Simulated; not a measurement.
# F2O2Br2Pb4, a composed functional: a self-consistent calculation at fixed positions

Program: an electronic-structure code (development build), plane waves with its own PAW datasets. The cell is a known structure type with other elements put in, at an estimated volume. It was generated, and needn't be a real material.

## Input

Lengths are in Å, energies in eV and positions fractional. Keys for the starting density, mixing and convergence are left out.

```yaml
crystal:
  lattice:
    - [-5.915867, 0.0, 0.0]
    - [0.0, -5.88995, 0.0]
    - [0.0, 2.944975, 6.449027]
  atoms:
    - { symbol: F, position: [0.5, 0.25, 0.5] }
    - { symbol: F, position: [0.5, 0.75, 0.5] }
    - { symbol: O, position: [0.0, 0.25, 0.5] }
    - { symbol: O, position: [0.0, 0.75, 0.5] }
    - { symbol: Br, position: [0.7773, 0.25, 0.0] }
    - { symbol: Br, position: [0.2227, 0.75, 0.0] }
    - { symbol: Pb, position: [0.77954, 0.89651, 0.29302] }
    - { symbol: Pb, position: [0.22046, 0.39651, 0.29302] }
    - { symbol: Pb, position: [0.77954, 0.60349, 0.70698] }
    - { symbol: Pb, position: [0.22046, 0.10349, 0.70698] }
kpoints:
  mp_grid: { grid: [2, 2, 2], shift: [0, 0, 0] }
magnetization:
  spin_polarized: false
scf:
  occupations: { method: fermi_dirac }
hamiltonian:
  pseudopotentials: { kind: paw }
  xc: { preset: r2scan0, exx: 0.158 }
basis:
  ecutwfc: 500
```

## Result

The hybrid ran on the mesh above. Its free energy and density were then corrected to a 3×4×3 mesh, by adding the change that an r2SCAN run showed between the two meshes.

- Free energy: -56022.8506 eV per cell, -5602.2851 eV per atom (its zero depends on the PAW datasets)
- Valence electrons: 96
- k-points at the start of the run: 6
- Spin: not polarised

Electrons near each atom are the smooth valence density's integral over a sphere (radii in Å: F 0.96, O 0.95, Br 1.40, Pb 1.40). The spheres may overlap, only waves up to 11 Å⁻¹ are summed, and the values aren't ionic charges.

| Atom | Electrons |
|---|---|
| F 1 | 6.71 |
| F 2 | 6.71 |
| O 3 | 5.64 |
| O 4 | 5.64 |
| Br 5 | 6.09 |
| Br 6 | 6.09 |
| Pb 7 | 11.78 |
| Pb 8 | 11.78 |
| Pb 9 | 11.78 |
| Pb 10 | 11.78 |

Long-wave Fourier components of the smooth valence density, as its integral over the cell times exp(-iG·r), in electrons:

| h k l | d, Å | Re | Im |
|---|---|---|---|
| 0 0 1 | 6.449 | -25.7 | 0.00 |
| 1 0 0 | 5.916 | 8.39 | 0.00 |
| 1 0 1 | 4.359 | 1.54 | 0.00 |
| 1 0 -1 | 4.359 | 1.54 | 0.00 |
| 1 1 0 | 3.971 | -13.9 | 0.00 |
| 1 1 -1 | 3.971 | -13.9 | 0.00 |
| 1 -1 0 | 3.971 | 13.9 | 0.00 |
| 1 -1 1 | 3.971 | 13.9 | 0.00 |
| 0 0 2 | 3.224 | 0.03 | 0.00 |
| 1 1 1 | 2.995 | 32.7 | 0.00 |
| 1 1 -2 | 2.995 | 32.7 | 0.00 |
| 1 -1 2 | 2.995 | -32.7 | 0.00 |
| 1 -1 -1 | 2.995 | -32.7 | 0.00 |
| 2 0 0 | 2.958 | -12.7 | 0.00 |

This state isn't known to be the ground state.
